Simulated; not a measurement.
# Tl4Pd2Sr2Bi2O4BrEr, LDA: a self-consistent calculation at fixed positions

Program: an electronic-structure code (development build), plane waves with its own PAW datasets. The cell is a stack of two films. It was generated, and needn't be a real material.

## Input

Lengths are in Å, energies in eV and positions fractional. Keys for the starting density, mixing and convergence are left out.

```yaml
crystal:
  lattice:
    - [4.219529, 0.01719, -0.075394]
    - [-0.035569, -8.794989, -0.00084]
    - [-0.176816, 0.000952, 9.832209]
  atoms:
    - { symbol: Tl, position: [0.021225, 0.645325, 0.279788] }
    - { symbol: Tl, position: [0.548784, 0.144055, 0.03569] }
    - { symbol: Tl, position: [0.56229, 0.760124, 0.035113] }
    - { symbol: Tl, position: [0.040366, 0.246867, 0.263383] }
    - { symbol: Pd, position: [0.045128, 0.948358, 0.133009] }
    - { symbol: Pd, position: [0.554832, 0.466334, 0.188931] }
    - { symbol: Sr, position: [0.55259, 0.455045, 0.526497] }
    - { symbol: Sr, position: [0.533702, 0.950215, 0.383681] }
    - { symbol: Bi, position: [0.327654, 0.250932, 0.690884] }
    - { symbol: Bi, position: [0.367215, 0.783546, 0.686642] }
    - { symbol: O, position: [0.370731, 0.371313, 0.873023] }
    - { symbol: O, position: [0.83398, 0.384859, 0.695092] }
    - { symbol: O, position: [0.375546, 0.658447, 0.884502] }
    - { symbol: O, position: [0.873782, 0.660959, 0.698615] }
    - { symbol: Br, position: [0.828514, 0.039663, 0.887569] }
    - { symbol: Er, position: [0.832052, 0.506425, 0.885506] }
kpoints:
  mp_grid: { grid: [4, 2, 2], shift: [0.0, 0.0, 0.0] }
magnetization:
  spin_polarized: false
scf:
  occupations: { method: fermi_dirac, width: 0.0211 }
  lower_state_search: "off"
hamiltonian:
  pseudopotentials: { kind: paw }
  xc: lda
basis:
  ecutwfc: 420
```

## Result

- Free energy: -106109.9651 eV per cell, -6631.8728 eV per atom (its zero depends on the PAW datasets)
- Energy extrapolated to zero smearing: -106109.9231 eV per cell
- Valence electrons: 191
- k-points at the start of the run: 12
- Spin: not polarised

Electrons near each atom are the smooth valence density's integral over a sphere (radii in Å: Tl 1.40, Pd 1.40, Sr 1.40, Bi 1.40, O 0.95, Br 1.40, Er 1.40). The spheres may overlap, only waves up to 11 Å⁻¹ are summed, and the values aren't ionic charges.

| Atom | Electrons |
|---|---|
| Tl 1 | 11.35 |
| Tl 2 | 11.69 |
| Tl 3 | 11.72 |
| Tl 4 | 11.31 |
| Pd 5 | 17.31 |
| Pd 6 | 17.22 |
| Sr 7 | 8.37 |
| Sr 8 | 8.00 |
| Bi 9 | 12.95 |
| Bi 10 | 12.76 |
| O 11 | 5.60 |
| O 12 | 5.67 |
| O 13 | 5.72 |
| O 14 | 5.53 |
| Br 15 | 6.53 |
| Er 16 | 20.16 |

Long-wave Fourier components of the smooth valence density, as its integral over the cell times exp(-iG·r), in electrons:

| h k l | d, Å | Re | Im |
|---|---|---|---|
| 0 0 1 | 9.828 | 37.5 | 0.21 |
| 0 1 0 | 8.795 | -26.1 | 2.90 |
| 0 1 -1 | 6.555 | 0.55 | 20.9 |
| 0 1 1 | 6.552 | 1.20 | -13.2 |
| 0 0 2 | 4.914 | -27.7 | -13.1 |
| 0 2 0 | 4.397 | 9.48 | 6.61 |
| 0 1 -2 | 4.290 | 16.0 | 21.9 |
| 0 1 2 | 4.289 | 16.2 | -12.8 |
| 1 0 0 | 4.217 | -13.4 | 9.67 |
| 0 2 -1 | 4.014 | 15.4 | 8.40 |
| 0 2 1 | 4.013 | 16.0 | -24.5 |
| 1 0 -1 | 3.927 | 0.21 | 25.5 |
| 1 0 1 | 3.826 | 0.78 | 3.40 |
| 1 -1 0 | 3.815 | 8.60 | -22.3 |

This state isn't known to be the ground state.
